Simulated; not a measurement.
# Sn2Cd2Ba, r2SCAN with spin-orbit coupling: a self-consistent calculation at fixed positions

Program: an electronic-structure code (development build), plane waves with its own PAW datasets. The cell is a known structure type with other elements put in, then strained and with its atoms displaced. It was generated, and needn't be a real material.

## Input

Lengths are in Å, energies in eV and positions fractional. Keys for the starting density, mixing and convergence are left out.

```yaml
crystal:
  lattice:
    - [0.022148, 4.78387, 0.010164]
    - [4.875113, 0.022148, 0.018523]
    - [2.425982, 2.390581, -5.854741]
  atoms:
    - { symbol: Sn, position: [0.365777, 0.404889, 0.240038] }
    - { symbol: Sn, position: [0.612836, 0.60312, 0.746907] }
    - { symbol: Cd, position: [0.745829, 0.254882, 0.497846] }
    - { symbol: Cd, position: [0.272854, 0.768823, 0.476083] }
    - { symbol: Ba, position: [0.98433, 0.976777, 0.012543] }
kpoints:
  mp_grid: { grid: [4, 4, 3], shift: [0.0, 0.0, 0.0] }
magnetization:
  noncollinear: true
  spin_orbit: true
scf:
  occupations: { method: fermi_dirac }
hamiltonian:
  pseudopotentials: { kind: paw_fr }
  xc: r2scan
basis:
  ecutwfc: 500
```

## Result

- Free energy: -34530.1824 eV per cell, -6906.0365 eV per atom (its zero depends on the PAW datasets)
- Energy extrapolated to zero smearing: -34530.1603 eV per cell
- Valence electrons: 78
- k-points at the start of the run: 26
- Spin: spinor wavefunctions, with every site's spin moment under 0.01 μB

Electrons near each atom are the smooth valence density's integral over a sphere (radii in Å: Sn 1.40, Cd 1.40, Ba 1.40). The spheres may overlap, only waves up to 11 Å⁻¹ are summed, and the values aren't ionic charges.

| Atom | Electrons |
|---|---|
| Sn 1 | 12.41 |
| Sn 2 | 12.38 |
| Cd 3 | 18.86 |
| Cd 4 | 18.86 |
| Ba 5 | 7.36 |

Long-wave Fourier components of the smooth valence density, as its integral over the cell times exp(-iG·r), in electrons:

| h k l | d, Å | Re | Im |
|---|---|---|---|
| 0 0 1 | 5.869 | -27.7 | -3.45 |
| 0 1 0 | 4.514 | -10.3 | 1.20 |
| 0 1 1 | 4.490 | -6.29 | 0.19 |
| 1 0 0 | 4.436 | -12.3 | -0.28 |
| 1 0 1 | 4.423 | -8.91 | -1.53 |
| 1 1 1 | 3.430 | -7.15 | 3.68 |
| 1 -1 0 | 3.399 | -7.23 | 0.99 |
| 0 1 -1 | 3.063 | 9.83 | 0.64 |
| 0 1 2 | 3.040 | 14.0 | 0.48 |
| 1 0 -1 | 3.035 | 18.9 | 0.32 |
| 1 0 2 | 3.022 | 16.0 | 1.62 |
| 1 1 0 | 2.972 | 32.3 | -2.61 |
| 1 1 2 | 2.951 | 27.8 | 0.83 |
| 1 -1 1 | 2.944 | 32.5 | 2.56 |

This state isn't known to be the ground state.
